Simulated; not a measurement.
# NH3, PBE: a self-consistent calculation at fixed positions

Program: an electronic-structure code (development build), plane waves with its own PAW datasets. The system is an isolated atom, molecule or cluster in a periodic box.

## Input

Lengths are in Å, energies in eV and positions fractional. Keys for the starting density, mixing and convergence are left out.

```yaml
crystal:
  lattice:
    - [11.650193, 0.0, 0.0]
    - [0.0, 11.650193, 0.0]
    - [0.0, 0.0, 11.650193]
  atoms:
    - { symbol: "N", position: [0.5, 0.5, 0.5] }
    - { symbol: H, position: [0.5, 0.42837887, 0.550134791] }
    - { symbol: H, position: [0.5, 0.57162113, 0.550134791] }
    - { symbol: H, position: [0.42837887, 0.5, 0.449865209] }
kpoints:
  mp_grid: { grid: [1, 1, 1], shift: [0.0, 0.0, 0.0] }
magnetization:
  spin_polarized: true
scf:
  occupations: { method: fermi_dirac }
hamiltonian:
  pseudopotentials: { kind: paw }
  xc: pbe
total_charge: 1
basis:
  ecutwfc: 420
```

## Result

- Free energy: -423.6810 eV per cell, -105.9202 eV per atom (its zero depends on the PAW datasets)
- Energy extrapolated to zero smearing: -423.6810 eV per cell
- Valence electrons: 7
- k-points at the start of the run: 1
- Spin: collinear
- Total spin moment of the cell: about 1.0 μB

Electrons near each atom are the smooth valence density's integral over a sphere (radii in Å: N 1.02, H 0.66). The spheres may overlap, only waves up to 11 Å⁻¹ are summed, and the values aren't ionic charges. The spin moments are the program's own, from other spheres that don't overlap.

| Atom | Electrons | Spin moment, μB |
|---|---|---|
| N 1 | 5.15 | 0.26 |
| H 2 | 0.91 | 0.00 |
| H 3 | 0.91 | 0.00 |
| H 4 | 0.92 | 0.00 |

Long-wave Fourier components of the smooth valence density, as its integral over the cell times exp(-iG·r), in electrons:

| h k l | d, Å | Re | Im |
|---|---|---|---|
| 0 0 1 | 11.650 | -6.73 | 0.21 |
| 0 1 0 | 11.650 | -6.70 | 0.00 |
| 1 0 0 | 11.650 | -6.77 | -0.30 |
| 0 1 1 | 8.238 | 6.45 | -0.18 |
| 0 1 -1 | 8.238 | 6.45 | 0.18 |
| 1 0 1 | 8.238 | 6.43 | 0.06 |
| 1 0 -1 | 8.238 | 6.60 | 0.51 |
| 1 1 0 | 8.238 | 6.48 | 0.30 |
| 1 -1 0 | 8.238 | 6.48 | 0.30 |
| 1 1 1 | 6.726 | -6.15 | -0.09 |
| 1 1 -1 | 6.726 | -6.32 | -0.47 |
| 1 -1 1 | 6.726 | -6.15 | -0.09 |
| 1 -1 -1 | 6.726 | -6.32 | -0.47 |
| 0 0 2 | 5.825 | 6.00 | -0.39 |

This state isn't known to be the ground state.
